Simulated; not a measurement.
# As4Cr2, a composed functional: a self-consistent calculation at fixed positions

Program: an electronic-structure code (development build), plane waves with its own PAW datasets. The cell is a known structure type with other elements put in, at an estimated volume. It was generated, and needn't be a real material.

## Input

Lengths are in Å, energies in eV and positions fractional. Keys for the starting density, mixing and convergence are left out.

```yaml
crystal:
  lattice:
    - [3.662427, 0.0, 0.0]
    - [0.0, 3.662427, 0.0]
    - [0.0, 0.0, 7.501145]
  atoms:
    - { symbol: As, position: [0.0, 0.5, 0.33] }
    - { symbol: As, position: [0.5, 0.0, 0.67] }
    - { symbol: As, position: [0.0, 0.0, 0.0] }
    - { symbol: As, position: [0.5, 0.5, 0.0] }
    - { symbol: Cr, position: [0.0, 0.5, 0.735] }
    - { symbol: Cr, position: [0.5, 0.0, 0.265] }
kpoints:
  mp_grid: { grid: [3, 3, 2], shift: [0, 0, 0] }
magnetization:
  spin_polarized: false
scf:
  occupations: { method: fermi_dirac }
hamiltonian:
  pseudopotentials: { kind: paw }
  xc:
    exchange: pbe
    correlation: pbe
    exx: { coeff: 0.194, omega: 0.257 }
basis:
  ecutwfc: 420
```

## Result

The hybrid ran on the mesh above. Its free energy and density were then corrected to a 5×5×3 mesh, by adding the change that a PBE run showed between the two meshes.

- Free energy: -26176.5921 eV per cell, -4362.7653 eV per atom (its zero depends on the PAW datasets)
- Valence electrons: 88
- k-points at the start of the run: 6
- Spin: not polarised

Electrons near each atom are the smooth valence density's integral over a sphere (radii in Å: As 1.40, Cr 1.40). The spheres may overlap, only waves up to 11 Å⁻¹ are summed, and the values aren't ionic charges.

| Atom | Electrons |
|---|---|
| As 1 | 14.03 |
| As 2 | 14.03 |
| As 3 | 14.27 |
| As 4 | 14.27 |
| Cr 5 | 13.28 |
| Cr 6 | 13.28 |

Long-wave Fourier components of the smooth valence density, as its integral over the cell times exp(-iG·r), in electrons:

| h k l | d, Å | Re | Im |
|---|---|---|---|
| 0 0 1 | 7.501 | 11.9 | 0.00 |
| 0 0 2 | 3.751 | -10.5 | 0.00 |
| 0 1 1 | 3.291 | 0.00 | -1.13 |
| 0 1 -1 | 3.291 | 0.00 | 1.13 |
| 1 0 1 | 3.291 | 0.00 | 1.13 |
| 1 0 -1 | 3.291 | 0.00 | -1.13 |
| 0 1 2 | 2.620 | 0.00 | -12.4 |
| 0 1 -2 | 2.620 | 0.00 | 12.4 |
| 1 0 2 | 2.620 | 0.00 | 12.4 |
| 1 0 -2 | 2.620 | 0.00 | -12.4 |
| 1 1 0 | 2.590 | -16.5 | 0.00 |
| 1 -1 0 | 2.590 | -16.5 | 0.00 |
| 0 0 3 | 2.500 | 39.5 | 0.00 |
| 1 1 1 | 2.448 | 26.9 | 0.00 |

This state isn't known to be the ground state.
